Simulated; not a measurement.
# V2Cl2O2, PBE: a self-consistent calculation at fixed positions

Program: an electronic-structure code (development build), plane waves with its own PAW datasets. The cell is strained, with displaced atoms. It was generated, and needn't be a real material.

## Input

Lengths are in Å, energies in eV and positions fractional. Keys for the starting density, mixing and convergence are left out.

```yaml
crystal:
  lattice:
    - [3.813617, -0.038791, -0.002235]
    - [-0.033865, 3.291311, -0.02236]
    - [-0.004676, -0.053597, 7.991985]
  atoms:
    - { symbol: V, position: [0.957426, 0.478091, 0.150488] }
    - { symbol: V, position: [0.494922, 0.043631, 0.891105] }
    - { symbol: Cl, position: [0.969712, 0.94933, 0.3251] }
    - { symbol: Cl, position: [0.466101, 0.525973, 0.685619] }
    - { symbol: O, position: [0.00687, 0.954422, 0.971863] }
    - { symbol: O, position: [0.554508, 0.52279, 0.077162] }
kpoints:
  mp_grid: { grid: [5, 6, 3], shift: [0.0, 0.5, 0.5] }
magnetization:
  spin_polarized: false
scf:
  occupations: { method: fermi_dirac }
  lower_state_search: "off"
hamiltonian:
  pseudopotentials: { kind: paw }
  xc: pbe
basis:
  ecutwfc: 420
```

## Result

- Free energy: -9122.1977 eV per cell, -1520.3663 eV per atom (its zero depends on the PAW datasets)
- Energy extrapolated to zero smearing: -9122.0710 eV per cell
- Valence electrons: 52
- k-points at the start of the run: 45
- Spin: not polarised

Electrons near each atom are the smooth valence density's integral over a sphere (radii in Å: V 1.40, Cl 1.28, O 0.95). The spheres may overlap, only waves up to 11 Å⁻¹ are summed, and the values aren't ionic charges.

| Atom | Electrons |
|---|---|
| V 1 | 13.47 |
| V 2 | 12.35 |
| Cl 3 | 6.46 |
| Cl 4 | 6.28 |
| O 5 | 5.67 |
| O 6 | 5.79 |

Long-wave Fourier components of the smooth valence density, as its integral over the cell times exp(-iG·r), in electrons:

| h k l | d, Å | Re | Im |
|---|---|---|---|
| 0 0 1 | 7.991 | 21.7 | -3.59 |
| 0 0 2 | 3.996 | 0.47 | -1.75 |
| 1 0 0 | 3.813 | 0.04 | 3.63 |
| 1 0 -1 | 3.443 | -5.87 | 19.6 |
| 1 0 1 | 3.439 | 3.08 | -14.8 |
| 0 1 0 | 3.291 | -0.55 | 0.34 |
| 0 1 -1 | 3.057 | 0.49 | -9.66 |
| 0 1 1 | 3.028 | 2.57 | 7.00 |
| 1 0 -2 | 2.760 | -4.50 | 5.50 |
| 1 0 2 | 2.757 | 0.63 | -5.50 |
| 0 0 3 | 2.664 | -1.18 | 1.92 |
| 0 1 -2 | 2.557 | 4.70 | -21.8 |
| 0 1 2 | 2.523 | 5.98 | 22.3 |
| 1 -1 0 | 2.517 | -1.57 | -4.67 |

This state isn't known to be the ground state.
